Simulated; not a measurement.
# O4Au2Na2, PBE: a self-consistent calculation at fixed positions

Program: an electronic-structure code (development build), plane waves with its own PAW datasets. The cell is a known structure type with other elements put in, then strained and with its atoms displaced. It was generated, and needn't be a real material.

## Input

Lengths are in Å, energies in eV and positions fractional. Keys for the starting density, mixing and convergence are left out.

```yaml
crystal:
  lattice:
    - [2.943928, 0.024946, 0.003022]
    - [-1.45036, 2.621457, -0.013201]
    - [0.012942, -0.057802, 12.724993]
  atoms:
    - { symbol: O, position: [0.319737, 0.643158, 0.078018] }
    - { symbol: O, position: [0.640006, 0.321675, 0.573102] }
    - { symbol: O, position: [0.349871, 0.641929, 0.425496] }
    - { symbol: O, position: [0.662824, 0.328178, 0.921235] }
    - { symbol: Au, position: [0.330714, 0.699425, 0.247279] }
    - { symbol: Au, position: [0.674916, 0.340266, 0.754894] }
    - { symbol: Na, position: [0.983847, 0.999271, 0.002519] }
    - { symbol: Na, position: [0.000447, 0.994456, 0.498362] }
kpoints:
  mp_grid: { grid: [7, 7, 2], shift: [0.0, 0.5, 0.5] }
magnetization:
  spin_polarized: false
scf:
  occupations: { method: methfessel_paxton, width: 0.1122 }
  lower_state_search: "off"
hamiltonian:
  pseudopotentials: { kind: paw }
  xc: pbe
basis:
  ecutwfc: 420
```

## Result

- Free energy: -31528.1316 eV per cell, -3941.0165 eV per atom (its zero depends on the PAW datasets)
- Energy extrapolated to zero smearing: -31528.1309 eV per cell
- Valence electrons: 80
- k-points at the start of the run: 49
- Spin: not polarised

Electrons near each atom are the smooth valence density's integral over a sphere (radii in Å: O 0.95, Au 1.40, Na 1.40). The spheres may overlap, only waves up to 11 Å⁻¹ are summed, and the values aren't ionic charges.

| Atom | Electrons |
|---|---|
| O 1 | 5.47 |
| O 2 | 5.42 |
| O 3 | 5.44 |
| O 4 | 5.47 |
| Au 5 | 17.61 |
| Au 6 | 17.62 |
| Na 7 | 9.76 |
| Na 8 | 9.97 |

Long-wave Fourier components of the smooth valence density, as its integral over the cell times exp(-iG·r), in electrons:

| h k l | d, Å | Re | Im |
|---|---|---|---|
| 0 0 1 | 12.725 | 0.72 | -0.26 |
| 0 0 2 | 6.362 | -3.93 | 0.45 |
| 0 0 3 | 4.242 | -2.97 | -0.57 |
| 0 0 4 | 3.181 | 31.9 | -0.89 |
| 0 1 0 | 2.634 | -4.62 | 0.46 |
| 1 0 0 | 2.588 | -5.42 | 0.41 |
| 0 1 -1 | 2.583 | -24.2 | 1.60 |
| 0 1 1 | 2.574 | 23.6 | -1.94 |
| 1 -1 0 | 2.551 | -5.61 | -0.52 |
| 0 0 5 | 2.545 | 1.57 | -0.85 |
| 1 0 -1 | 2.537 | 23.9 | 0.80 |
| 1 0 1 | 2.535 | -22.4 | 0.60 |
| 1 -1 1 | 2.505 | 20.6 | 1.76 |
| 1 -1 -1 | 2.499 | -22.8 | -0.48 |

This state isn't known to be the ground state.
